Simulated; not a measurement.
# Fe3O7ClPb4, a composed functional: a self-consistent calculation at fixed positions

Program: an electronic-structure code (development build), plane waves with its own PAW datasets. The cell is a crystal's, with a point defect. It was generated, and needn't be a real material.

## Input

Lengths are in Å, energies in eV and positions fractional. Keys for the starting density, mixing and convergence are left out.

```yaml
crystal:
  lattice:
    - [3.983528, -0.007377, -0.066071]
    - [-0.007377, 4.029481, 0.099861]
    - [-0.258344, 0.390467, 15.893119]
  atoms:
    - { symbol: Fe, position: [0.999221, 0.997056, 0.501642] }
    - { symbol: O, position: [0.492384, 0.991054, 0.501581] }
    - { symbol: Cl, position: [0.002992, 0.004831, 0.000318] }
    - { symbol: Pb, position: [0.489283, 0.492074, 0.119445] }
    - { symbol: Pb, position: [0.498406, 0.484186, 0.879338] }
    - { symbol: Pb, position: [0.50749, 0.492872, 0.380461] }
    - { symbol: Pb, position: [0.489031, 0.4954, 0.622713] }
    - { symbol: Fe, position: [0.99631, 0.001304, 0.243162] }
    - { symbol: Fe, position: [0.987397, 0.998775, 0.757616] }
    - { symbol: O, position: [0.994135, 0.003797, 0.370175] }
    - { symbol: O, position: [0.002949, 0.010588, 0.631481] }
    - { symbol: O, position: [0.986657, 0.499796, 0.216889] }
    - { symbol: O, position: [0.498716, 0.998486, 0.215824] }
    - { symbol: O, position: [0.003026, 0.507175, 0.786653] }
    - { symbol: O, position: [0.491005, 0.00654, 0.786902] }
kpoints:
  mp_grid: { grid: [5, 5, 2], shift: [0.0, 0.0, 0.0] }
magnetization:
  spin_polarized: false
scf:
  occupations: { method: fermi_dirac }
  lower_state_search: "off"
hamiltonian:
  pseudopotentials: { kind: paw }
  xc: { exchange: r2scan, correlation: pbesol }
basis:
  ecutwfc: 500
```

## Result

- Free energy: -66281.9390 eV per cell, -4418.7959 eV per atom (its zero depends on the PAW datasets)
- Energy extrapolated to zero smearing: -66281.7270 eV per cell
- Valence electrons: 153
- k-points at the start of the run: 26
- Spin: not polarised

Electrons near each atom are the smooth valence density's integral over a sphere (radii in Å: Fe 1.40, O 0.95, Cl 1.28, Pb 1.40). The spheres may overlap, only waves up to 11 Å⁻¹ are summed, and the values aren't ionic charges.

| Atom | Electrons |
|---|---|
| Fe 1 | 15.64 |
| O 2 | 5.62 |
| Cl 3 | 6.21 |
| Pb 4 | 11.77 |
| Pb 5 | 11.80 |
| Pb 6 | 11.68 |
| Pb 7 | 11.68 |
| Fe 8 | 15.66 |
| Fe 9 | 15.66 |
| O 10 | 5.58 |
| O 11 | 5.59 |
| O 12 | 5.62 |
| O 13 | 5.63 |
| O 14 | 5.63 |
| O 15 | 5.63 |

Long-wave Fourier components of the smooth valence density, as its integral over the cell times exp(-iG·r), in electrons:

| h k l | d, Å | Re | Im |
|---|---|---|---|
| 0 0 1 | 15.872 | -16.2 | 0.47 |
| 0 0 2 | 7.936 | -21.8 | 0.12 |
| 0 0 3 | 5.291 | -22.3 | 0.29 |
| 0 1 0 | 4.026 | 21.4 | -2.11 |
| 1 0 0 | 3.982 | 11.0 | 0.20 |
| 0 0 4 | 3.968 | 14.0 | -0.85 |
| 0 1 1 | 3.949 | -19.1 | -0.81 |
| 1 0 -1 | 3.892 | -9.74 | -0.21 |
| 0 1 -1 | 3.857 | -19.4 | -0.88 |
| 1 0 1 | 3.833 | -8.50 | -0.40 |
| 0 1 2 | 3.664 | -5.10 | 0.00 |
| 1 0 -2 | 3.607 | -13.8 | -1.54 |
| 0 1 -2 | 3.521 | -5.83 | 0.49 |
| 1 0 2 | 3.513 | -16.8 | -1.57 |

This state isn't known to be the ground state.
